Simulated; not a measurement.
# Ti2MoCl6, a composed functional: a self-consistent calculation at fixed positions

Program: an electronic-structure code (development build), plane waves with its own PAW datasets. The cell is a known structure type with other elements put in, then strained and with its atoms displaced. It was generated, and needn't be a real material.

## Input

Lengths are in Å, energies in eV and positions fractional. Keys for the starting density, mixing and convergence are left out.

```yaml
crystal:
  lattice:
    - [-0.106296, 4.476995, 4.690167]
    - [4.591538, 0.039693, 4.544178]
    - [4.677558, 4.417026, -0.046327]
  atoms:
    - { symbol: Ti, position: [0.257187, 0.281436, 0.263868] }
    - { symbol: Ti, position: [0.761472, 0.727836, 0.788275] }
    - { symbol: Mo, position: [0.013234, 0.01888, 0.0001] }
    - { symbol: Cl, position: [0.236455, 0.774052, 0.256643] }
    - { symbol: Cl, position: [0.212317, 0.806034, 0.775465] }
    - { symbol: Cl, position: [0.762474, 0.193289, 0.787105] }
    - { symbol: Cl, position: [0.783974, 0.249887, 0.205627] }
    - { symbol: Cl, position: [0.249665, 0.232152, 0.736248] }
    - { symbol: Cl, position: [0.737634, 0.737993, 0.231894] }
kpoints:
  mp_grid: { grid: [4, 4, 4], shift: [0.0, 0.0, 0.0] }
magnetization:
  spin_polarized: false
scf:
  occupations: { method: fermi_dirac, width: 0.1088 }
  lower_state_search: "off"
hamiltonian:
  pseudopotentials: { kind: paw }
  xc: { exchange: r2scan, correlation: pbesol }
basis:
  ecutwfc: 500
```

## Result

- Free energy: -16509.1747 eV per cell, -1834.3527 eV per atom (its zero depends on the PAW datasets)
- Energy extrapolated to zero smearing: -16508.9273 eV per cell
- Valence electrons: 80
- k-points at the start of the run: 36
- Spin: not polarised

Electrons near each atom are the smooth valence density's integral over a sphere (radii in Å: Ti 1.40, Mo 1.40, Cl 1.28). The spheres may overlap, only waves up to 11 Å⁻¹ are summed, and the values aren't ionic charges.

| Atom | Electrons |
|---|---|
| Ti 1 | 10.30 |
| Ti 2 | 10.32 |
| Mo 3 | 14.27 |
| Cl 4 | 6.49 |
| Cl 5 | 6.61 |
| Cl 6 | 6.55 |
| Cl 7 | 6.60 |
| Cl 8 | 6.51 |
| Cl 9 | 6.28 |

Long-wave Fourier components of the smooth valence density, as its integral over the cell times exp(-iG·r), in electrons:

| h k l | d, Å | Re | Im |
|---|---|---|---|
| 1 0 0 | 5.407 | 14.6 | -0.91 |
| 0 0 1 | 5.311 | 16.4 | -0.24 |
| 1 1 1 | 5.250 | 13.1 | -2.82 |
| 0 1 0 | 5.187 | 12.7 | -1.23 |
| 0 1 1 | 4.685 | 3.67 | 5.18 |
| 1 1 0 | 4.636 | 2.60 | -2.57 |
| 1 0 1 | 4.426 | 3.19 | 6.72 |
| 1 0 -1 | 3.365 | 16.8 | 2.99 |
| 2 1 1 | 3.237 | 14.9 | -9.83 |
| 1 2 1 | 3.230 | 15.1 | -6.85 |
| 1 -1 0 | 3.223 | 16.7 | -1.19 |
| 1 1 2 | 3.211 | 14.5 | -3.85 |
| 0 1 -1 | 3.167 | 15.4 | -2.39 |
| 1 -1 -1 | 2.848 | 3.46 | -0.31 |

This state isn't known to be the ground state.
